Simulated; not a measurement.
# O6Cu4Sr2, PBE +U: a self-consistent calculation at fixed positions

Program: an electronic-structure code (development build), plane waves with its own PAW datasets. The cell matches entry 4124613 of the Crystallography Open Database, at 1.025 times its volume per atom.

## Input

Lengths are in Å, energies in eV and positions fractional. Keys for the starting density, mixing and convergence are left out.

```yaml
crystal:
  lattice:
    - [3.9632451, 0.0, 0.0]
    - [1.98162255, -5.82842911, -3.52098029]
    - [1.98162255, 5.82842911, -3.52098029]
  atoms:
    - { symbol: O, position: [0.0, 0.5, 0.5] }
    - { symbol: O, position: [0.5, 0.0, 0.0] }
    - { symbol: Cu, position: [0.0, 0.6658, 0.3342] }
    - { symbol: Cu, position: [0.5, 0.1658, 0.8342] }
    - { symbol: Cu, position: [0.0, 0.3342, 0.6658] }
    - { symbol: Cu, position: [0.5, 0.8342, 0.1658] }
    - { symbol: O, position: [0.0, 0.8301, 0.1699] }
    - { symbol: O, position: [0.5, 0.3301, 0.6699] }
    - { symbol: O, position: [0.0, 0.1699, 0.8301] }
    - { symbol: O, position: [0.5, 0.6699, 0.3301] }
    - { symbol: Sr, position: [0.25, 0.75, 0.75] }
    - { symbol: Sr, position: [0.75, 0.25, 0.25] }
kpoints:
  mp_grid: { grid: [5, 3, 3], shift: [0.0, 0.5, 0.5] }
magnetization:
  spin_polarized: true
scf:
  occupations: { method: fermi_dirac, width: 0.0166 }
hamiltonian:
  pseudopotentials: { kind: paw }
  xc: pbe
  hubbard:
    projectors: all-electron-ortho-atomic
    sites: [{ species: Cu, l: d, u_eff: 6.93 }]
basis:
  ecutwfc: 420
```

## Result

- Free energy: -36989.1752 eV per cell, -3082.4313 eV per atom (its zero depends on the PAW datasets)
- Energy extrapolated to zero smearing: -36989.1748 eV per cell
- Valence electrons: 132
- k-points at the start of the run: 16
- Spin: collinear
- Total spin moment of the cell: about 2.4 μB

Electrons near each atom are the smooth valence density's integral over a sphere (radii in Å: O 0.95, Cu 1.40, Sr 1.40). The spheres may overlap, only waves up to 11 Å⁻¹ are summed, and the values aren't ionic charges. The spin moments are the program's own, from other spheres that don't overlap.

| Atom | Electrons | Spin moment, μB |
|---|---|---|
| O 1 | 5.66 | 0.04 |
| O 2 | 5.66 | 0.04 |
| Cu 3 | 19.10 | 0.39 |
| Cu 4 | 19.10 | 0.39 |
| Cu 5 | 19.10 | 0.39 |
| Cu 6 | 19.10 | 0.39 |
| O 7 | 5.63 | 0.17 |
| O 8 | 5.63 | 0.17 |
| O 9 | 5.63 | 0.17 |
| O 10 | 5.63 | 0.17 |
| Sr 11 | 8.13 | 0.00 |
| Sr 12 | 8.13 | 0.00 |

Long-wave Fourier components of the smooth valence density, as its integral over the cell times exp(-iG·r), in electrons:

| h k l | d, Å | Re | Im |
|---|---|---|---|
| 0 1 -1 | 5.828 | -19.4 | 0.00 |
| 1 0 1 | 3.752 | -20.4 | 0.00 |
| 1 1 0 | 3.752 | -20.4 | 0.00 |
| 0 1 1 | 3.521 | 80.1 | 0.00 |
| 0 0 2 | 3.014 | -38.2 | 0.00 |
| 0 2 0 | 3.014 | -38.2 | 0.00 |
| 0 2 -2 | 2.914 | -19.2 | 0.00 |
| 1 2 -1 | 2.775 | 38.7 | 0.00 |
| 1 -1 2 | 2.775 | 38.7 | 0.00 |
| 1 0 -1 | 2.568 | -35.0 | 0.00 |
| 1 1 2 | 2.568 | -35.0 | 0.00 |
| 1 2 1 | 2.568 | -35.0 | 0.00 |
| 1 -1 0 | 2.568 | -35.0 | 0.00 |
| 0 1 -3 | 2.245 | -30.8 | 0.00 |

This state isn't known to be the ground state.
